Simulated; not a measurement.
# P2Tl2O8, a composed functional: a self-consistent calculation at fixed positions

Program: an electronic-structure code (development build), plane waves with its own PAW datasets. The cell matches entry 2310637 of the Crystallography Open Database, at 1.040 times its volume per atom.

## Input

Lengths are in Å, energies in eV and positions fractional. Keys for the starting density, mixing and convergence are left out.

```yaml
crystal:
  lattice:
    - [2.733268, 4.058105, 0.0]
    - [2.733268, -4.058105, 0.0]
    - [0.0, 0.0, -7.164758]
  atoms:
    - { symbol: P, position: [0.358, 0.642, 0.75] }
    - { symbol: P, position: [0.642, 0.358, 0.25] }
    - { symbol: Tl, position: [0.0, 0.0, 0.0] }
    - { symbol: Tl, position: [0.0, 0.0, 0.5] }
    - { symbol: O, position: [0.706, 0.766, 0.75] }
    - { symbol: O, position: [0.294, 0.234, 0.25] }
    - { symbol: O, position: [0.766, 0.706, 0.25] }
    - { symbol: O, position: [0.234, 0.294, 0.75] }
    - { symbol: O, position: [0.246, 0.754, 0.93] }
    - { symbol: O, position: [0.754, 0.246, 0.43] }
    - { symbol: O, position: [0.754, 0.246, 0.07] }
    - { symbol: O, position: [0.246, 0.754, 0.57] }
kpoints:
  mp_grid: { grid: [4, 4, 3], shift: [0.5, 0.5, 0.0] }
magnetization:
  spin_polarized: false
scf:
  occupations: { method: fermi_dirac }
  lower_state_search: "off"
hamiltonian:
  pseudopotentials: { kind: paw }
  xc: { exchange: { b88: 0.12, rpw86: 0.88 }, correlation: vwn5 }
basis:
  ecutwfc: 420
```

## Result

- Free energy: -29445.7999 eV per cell, -2453.8167 eV per atom (its zero depends on the PAW datasets)
- Energy extrapolated to zero smearing: -29445.7998 eV per cell
- Valence electrons: 84
- k-points at the start of the run: 12
- Spin: not polarised

Electrons near each atom are the smooth valence density's integral over a sphere (radii in Å: P 1.39, Tl 1.40, O 0.95). The spheres may overlap, only waves up to 11 Å⁻¹ are summed, and the values aren't ionic charges.

| Atom | Electrons |
|---|---|
| P 1 | 8.89 |
| P 2 | 8.89 |
| Tl 3 | 11.30 |
| Tl 4 | 11.30 |
| O 5 | 5.88 |
| O 6 | 5.88 |
| O 7 | 5.88 |
| O 8 | 5.88 |
| O 9 | 5.90 |
| O 10 | 5.90 |
| O 11 | 5.90 |
| O 12 | 5.90 |

Long-wave Fourier components of the smooth valence density, as its integral over the cell times exp(-iG·r), in electrons:

| h k l | d, Å | Re | Im |
|---|---|---|---|
| 0 1 0 | 4.534 | 13.8 | 0.00 |
| 1 0 0 | 4.534 | 13.8 | 0.00 |
| 1 -1 0 | 4.058 | 14.7 | 0.00 |
| 0 1 1 | 3.831 | -12.5 | 0.00 |
| 0 1 -1 | 3.831 | 12.5 | 0.00 |
| 1 0 1 | 3.831 | 12.5 | 0.00 |
| 1 0 -1 | 3.831 | -12.5 | 0.00 |
| 0 0 2 | 3.582 | 4.68 | 0.00 |
| 1 -1 1 | 3.531 | -10.7 | 0.00 |
| 1 -1 -1 | 3.531 | 10.7 | 0.00 |
| 0 1 2 | 2.811 | 16.2 | 0.00 |
| 0 1 -2 | 2.811 | 16.2 | 0.00 |
| 1 0 2 | 2.811 | 16.2 | 0.00 |
| 1 0 -2 | 2.811 | 16.2 | 0.00 |

This state isn't known to be the ground state.
